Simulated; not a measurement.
# Tb4Ga4, PBE: a self-consistent calculation at fixed positions

Program: an electronic-structure code (development build), plane waves with its own PAW datasets. The cell is disordered. It was generated, and needn't be a real material.

## Input

Lengths are in Å, energies in eV and positions fractional. Keys for the starting density, mixing and convergence are left out.

```yaml
crystal:
  lattice:
    - [6.437217, -1.340151, 0.413038]
    - [-0.23069, 6.168286, -0.993156]
    - [0.49239, 0.003187, 5.523954]
  atoms:
    - { symbol: Tb, position: [0.159605, 0.304465, 0.974094] }
    - { symbol: Tb, position: [0.990812, 0.771836, 0.042583] }
    - { symbol: Tb, position: [0.510208, 0.601943, 0.348082] }
    - { symbol: Tb, position: [0.528549, 0.999427, 0.830289] }
    - { symbol: Ga, position: [0.962109, 0.99101, 0.56476] }
    - { symbol: Ga, position: [0.725532, 0.226588, 0.268713] }
    - { symbol: Ga, position: [0.863004, 0.383355, 0.669517] }
    - { symbol: Ga, position: [0.337248, 0.014584, 0.354713] }
kpoints:
  mp_grid: { grid: [3, 3, 4], shift: [0.0, 0.5, 0.0] }
magnetization:
  spin_polarized: false
scf:
  occupations: { method: fermi_dirac }
  lower_state_search: "off"
hamiltonian:
  pseudopotentials: { kind: paw }
  xc: pbe
basis:
  ecutwfc: 420
```

## Result

- Free energy: -54888.5081 eV per cell, -6861.0635 eV per atom (its zero depends on the PAW datasets)
- Energy extrapolated to zero smearing: -54886.8832 eV per cell
- Valence electrons: 128
- k-points at the start of the run: 19
- Spin: not polarised

Electrons near each atom are the smooth valence density's integral over a sphere (radii in Å: Tb 1.40, Ga 1.40). The spheres may overlap, only waves up to 11 Å⁻¹ are summed, and the values aren't ionic charges.

| Atom | Electrons |
|---|---|
| Tb 1 | 16.88 |
| Tb 2 | 16.91 |
| Tb 3 | 16.84 |
| Tb 4 | 16.90 |
| Ga 5 | 12.04 |
| Ga 6 | 12.07 |
| Ga 7 | 12.00 |
| Ga 8 | 12.09 |

Long-wave Fourier components of the smooth valence density, as its integral over the cell times exp(-iG·r), in electrons:

| h k l | d, Å | Re | Im |
|---|---|---|---|
| 1 0 0 | 6.343 | 3.88 | 4.36 |
| 0 1 0 | 6.008 | 16.4 | -9.20 |
| 0 0 1 | 5.438 | 5.12 | -6.54 |
| 1 -1 0 | 4.964 | -6.14 | -1.36 |
| 1 0 1 | 4.383 | 9.70 | 0.63 |
| 0 1 -1 | 4.320 | -9.59 | -7.95 |
| 1 -1 1 | 4.088 | -11.4 | -12.9 |
| 1 1 0 | 3.936 | -1.57 | -8.47 |
| 1 0 -1 | 3.913 | 17.1 | -24.6 |
| 0 1 1 | 3.794 | 5.30 | 7.40 |
| 1 -1 -1 | 3.353 | 5.38 | 9.89 |
| 1 1 -1 | 3.210 | -27.1 | 42.0 |
| 2 0 0 | 3.171 | 24.0 | 3.63 |
| 1 1 1 | 3.168 | -28.4 | -0.19 |

This state isn't known to be the ground state.
